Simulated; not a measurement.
# Mn2Cl8S2, PBE: a self-consistent calculation at fixed positions

Program: an electronic-structure code (development build), plane waves with its own PAW datasets. The cell is a known structure type with other elements put in, then strained and with its atoms displaced. It was generated, and needn't be a real material.

## Input

Lengths are in Å, energies in eV and positions fractional. Keys for the starting density, mixing and convergence are left out.

```yaml
crystal:
  lattice:
    - [8.123462, 0.088232, -0.058362]
    - [-2.105258, 5.662218, 0.040938]
    - [-1.72684, -0.129778, 6.603925]
  atoms:
    - { symbol: Mn, position: [0.786903, 0.118222, 0.250129] }
    - { symbol: Mn, position: [0.222581, 0.875991, 0.736562] }
    - { symbol: Cl, position: [0.549375, 0.088306, 0.264142] }
    - { symbol: Cl, position: [0.461201, 0.931815, 0.741671] }
    - { symbol: Cl, position: [0.075754, 0.114969, 0.34194] }
    - { symbol: Cl, position: [0.910482, 0.883613, 0.653853] }
    - { symbol: S, position: [0.709487, 0.298066, 0.97481] }
    - { symbol: S, position: [0.296577, 0.691745, 0.025289] }
    - { symbol: Cl, position: [0.718322, 0.452087, 0.453763] }
    - { symbol: Cl, position: [0.297988, 0.56924, 0.556331] }
    - { symbol: Cl, position: [0.893123, 0.754929, 0.134739] }
    - { symbol: Cl, position: [0.095023, 0.241312, 0.845391] }
kpoints:
  mp_grid: { grid: [3, 3, 3], shift: [0.5, 0.5, 0.0] }
magnetization:
  spin_polarized: false
scf:
  occupations: { method: fermi_dirac }
  lower_state_search: "off"
hamiltonian:
  pseudopotentials: { kind: paw }
  xc: pbe
basis:
  ecutwfc: 420
```

## Result

- Free energy: -18232.8678 eV per cell, -1519.4056 eV per atom (its zero depends on the PAW datasets)
- Energy extrapolated to zero smearing: -18232.5953 eV per cell
- Valence electrons: 98
- k-points at the start of the run: 14
- Spin: not polarised

Electrons near each atom are the smooth valence density's integral over a sphere (radii in Å: Mn 1.40, Cl 1.28, S 1.32). The spheres may overlap, only waves up to 11 Å⁻¹ are summed, and the values aren't ionic charges.

| Atom | Electrons |
|---|---|
| Mn 1 | 15.00 |
| Mn 2 | 14.97 |
| Cl 3 | 6.47 |
| Cl 4 | 6.60 |
| Cl 5 | 6.16 |
| Cl 6 | 6.11 |
| S 7 | 5.10 |
| S 8 | 5.03 |
| Cl 9 | 6.06 |
| Cl 10 | 6.09 |
| Cl 11 | 6.03 |
| Cl 12 | 6.03 |

Long-wave Fourier components of the smooth valence density, as its integral over the cell times exp(-iG·r), in electrons:

| h k l | d, Å | Re | Im |
|---|---|---|---|
| 1 0 0 | 7.403 | 8.64 | 1.28 |
| 0 0 1 | 6.592 | -2.77 | 0.67 |
| 0 1 0 | 5.684 | 24.2 | 0.41 |
| 1 0 -1 | 5.676 | -30.6 | 1.89 |
| 1 -1 0 | 5.465 | -15.6 | 1.35 |
| 1 -1 -1 | 4.617 | -17.6 | 1.99 |
| 1 0 1 | 4.407 | 30.1 | 0.15 |
| 0 1 -1 | 4.331 | 20.2 | -0.61 |
| 0 1 1 | 4.279 | -17.7 | -0.99 |
| 1 1 0 | 3.925 | 23.2 | -0.28 |
| 1 -1 1 | 3.891 | 6.53 | -0.23 |
| 2 -1 0 | 3.714 | 18.1 | 2.24 |
| 2 0 0 | 3.702 | -20.1 | 2.36 |
| 2 0 -1 | 3.638 | -2.75 | 0.52 |

This state isn't known to be the ground state.
